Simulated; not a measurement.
# AsF6Rb2Cs, a composed functional: a self-consistent calculation at fixed positions

Program: an electronic-structure code (development build), plane waves with its own PAW datasets. The cell is a known structure type with other elements put in, at an estimated volume. It was generated, and needn't be a real material.

## Input

Lengths are in Å, energies in eV and positions fractional. Keys for the starting density, mixing and convergence are left out.

```yaml
crystal:
  lattice:
    - [0.0, 4.634022, 4.634022]
    - [4.634022, 0.0, 4.634022]
    - [4.634022, 4.634022, 0.0]
  atoms:
    - { symbol: As, position: [0.0, 0.0, 0.0] }
    - { symbol: F, position: [0.7843, 0.2157, 0.2157] }
    - { symbol: F, position: [0.2157, 0.7843, 0.2157] }
    - { symbol: F, position: [0.2157, 0.7843, 0.7843] }
    - { symbol: F, position: [0.7843, 0.2157, 0.7843] }
    - { symbol: F, position: [0.2157, 0.2157, 0.7843] }
    - { symbol: F, position: [0.7843, 0.7843, 0.2157] }
    - { symbol: Rb, position: [0.25, 0.25, 0.25] }
    - { symbol: Rb, position: [0.75, 0.75, 0.75] }
    - { symbol: Cs, position: [0.5, 0.5, 0.5] }
kpoints:
  mp_grid: { grid: [4, 4, 4], shift: [0.0, 0.0, 0.0] }
magnetization:
  spin_polarized: false
scf:
  occupations: { method: gaussian, width: 0.0508 }
  lower_state_search: "off"
hamiltonian:
  pseudopotentials: { kind: paw }
  xc: { exchange: { pbe: 0.33, b88: 0.67 }, correlation: vwn5 }
basis:
  ecutwfc: 420
```

## Result

- Free energy: -22207.7892 eV per cell, -2220.7789 eV per atom (its zero depends on the PAW datasets)
- Energy extrapolated to zero smearing: -22207.7892 eV per cell
- Valence electrons: 84
- k-points at the start of the run: 8
- Spin: not polarised

Electrons near each atom are the smooth valence density's integral over a sphere (radii in Å: As 1.40, F 0.96, Rb 1.40, Cs 1.40). The spheres may overlap, only waves up to 11 Å⁻¹ are summed, and the values aren't ionic charges.

| Atom | Electrons |
|---|---|
| As 1 | 14.34 |
| F 2 | 6.74 |
| F 3 | 6.74 |
| F 4 | 6.74 |
| F 5 | 6.74 |
| F 6 | 6.74 |
| F 7 | 6.74 |
| Rb 8 | 7.43 |
| Rb 9 | 7.43 |
| Cs 10 | 6.83 |

Long-wave Fourier components of the smooth valence density, as its integral over the cell times exp(-iG·r), in electrons:

| h k l | d, Å | Re | Im |
|---|---|---|---|
| 0 0 1 | 5.351 | 14.9 | 0.00 |
| 0 1 0 | 5.351 | 14.9 | 0.00 |
| 1 0 0 | 5.351 | 14.9 | 0.00 |
| 1 1 1 | 5.351 | 14.9 | 0.00 |
| 0 1 1 | 4.634 | 19.4 | 0.00 |
| 1 0 1 | 4.634 | 19.4 | 0.00 |
| 1 1 0 | 4.634 | 19.4 | 0.00 |
| 0 1 -1 | 3.277 | 13.8 | 0.00 |
| 1 0 -1 | 3.277 | 13.8 | 0.00 |
| 1 1 2 | 3.277 | 13.8 | 0.00 |
| 1 2 1 | 3.277 | 13.8 | 0.00 |
| 1 -1 0 | 3.277 | 13.8 | 0.00 |
| 2 1 1 | 3.277 | 13.8 | 0.00 |
| 0 1 2 | 2.794 | 4.94 | 0.00 |

This state isn't known to be the ground state.
